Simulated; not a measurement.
# Sb4O10, a composed functional: a self-consistent calculation at fixed positions

Program: an electronic-structure code (development build), plane waves with its own PAW datasets. The cell is a slab in vacuum. It was generated, and needn't be a real material.

## Input

Lengths are in Å, energies in eV and positions fractional. Keys for the starting density, mixing and convergence are left out.

```yaml
crystal:
  lattice:
    - [6.914108, 0.0, 0.0]
    - [1.029752, 5.476878, 0.0]
    - [0.0, 0.0, 21.14301911]
  atoms:
    - { symbol: Sb, position: [0.269958, 0.763901, 0.41618977] }
    - { symbol: Sb, position: [0.521507, 0.834629, 0.57340562] }
    - { symbol: Sb, position: [0.633267, 0.290398, 0.47799098] }
    - { symbol: Sb, position: [0.113086, 0.272044, 0.52686643] }
    - { symbol: O, position: [0.557609, 0.635782, 0.40202395] }
    - { symbol: O, position: [0.287781, 0.926362, 0.50262687] }
    - { symbol: O, position: [0.321508, 0.385556, 0.47600572] }
    - { symbol: O, position: [0.312586, 0.217966, 0.59797605] }
    - { symbol: O, position: [0.665493, 0.970152, 0.50875312] }
    - { symbol: O, position: [0.029536, 0.61113, 0.55636765] }
    - { symbol: O, position: [0.003144, 0.101753, 0.58490356] }
    - { symbol: O, position: [0.624839, 0.527318, 0.54719302] }
    - { symbol: O, position: [0.987699, 0.779515, 0.42383445] }
    - { symbol: O, position: [0.905052, 0.313208, 0.46838765] }
kpoints:
  mp_grid: { grid: [3, 4, 1], shift: [0.0, 0.0, 0.0] }
magnetization:
  spin_polarized: false
scf:
  occupations: { method: fermi_dirac }
  lower_state_search: "off"
hamiltonian:
  pseudopotentials: { kind: paw }
  xc:
    exchange: { pbe: { weight: 1.0, kappa: 0.984, mu: 0.1058 } }
    correlation: lda
efield:
  axis: 3
  dipole_correction: true
basis:
  ecutwfc: 420
```

## Result

- Free energy: -31403.5545 eV per cell, -2243.1110 eV per atom (its zero depends on the PAW datasets)
- Energy extrapolated to zero smearing: -31403.3623 eV per cell
- Valence electrons: 120
- k-points at the start of the run: 7
- Spin: not polarised

Electrons near each atom are the smooth valence density's integral over a sphere (radii in Å: Sb 1.40, O 0.95). The spheres may overlap, only waves up to 11 Å⁻¹ are summed, and the values aren't ionic charges.

| Atom | Electrons |
|---|---|
| Sb 1 | 13.24 |
| Sb 2 | 13.50 |
| Sb 3 | 13.59 |
| Sb 4 | 14.26 |
| O 5 | 5.47 |
| O 6 | 5.70 |
| O 7 | 5.68 |
| O 8 | 5.46 |
| O 9 | 5.78 |
| O 10 | 5.42 |
| O 11 | 5.55 |
| O 12 | 5.83 |
| O 13 | 5.44 |
| O 14 | 5.80 |

Long-wave Fourier components of the smooth valence density, as its integral over the cell times exp(-iG·r), in electrons:

| h k l | d, Å | Re | Im |
|---|---|---|---|
| 0 0 1 | 21.143 | -110 | 2.12 |
| 0 0 2 | 10.572 | 84.6 | -4.14 |
| 0 0 3 | 7.048 | -50.9 | 5.84 |
| 1 0 0 | 6.795 | -9.55 | -12.3 |
| 1 0 1 | 6.469 | 7.37 | 10.3 |
| 1 0 -1 | 6.469 | 9.17 | 10.1 |
| 1 0 2 | 5.716 | -3.47 | -4.91 |
| 1 0 -2 | 5.716 | -6.60 | -4.62 |
| 0 1 0 | 5.477 | -0.31 | -0.94 |
| 0 1 1 | 5.302 | 9.19 | 8.63 |
| 0 1 -1 | 5.302 | -7.80 | -1.90 |
| 0 0 4 | 5.286 | 18.9 | -6.88 |
| 1 0 3 | 4.892 | -0.43 | -1.81 |
| 1 0 -3 | 4.892 | 3.05 | -1.96 |

This state isn't known to be the ground state.
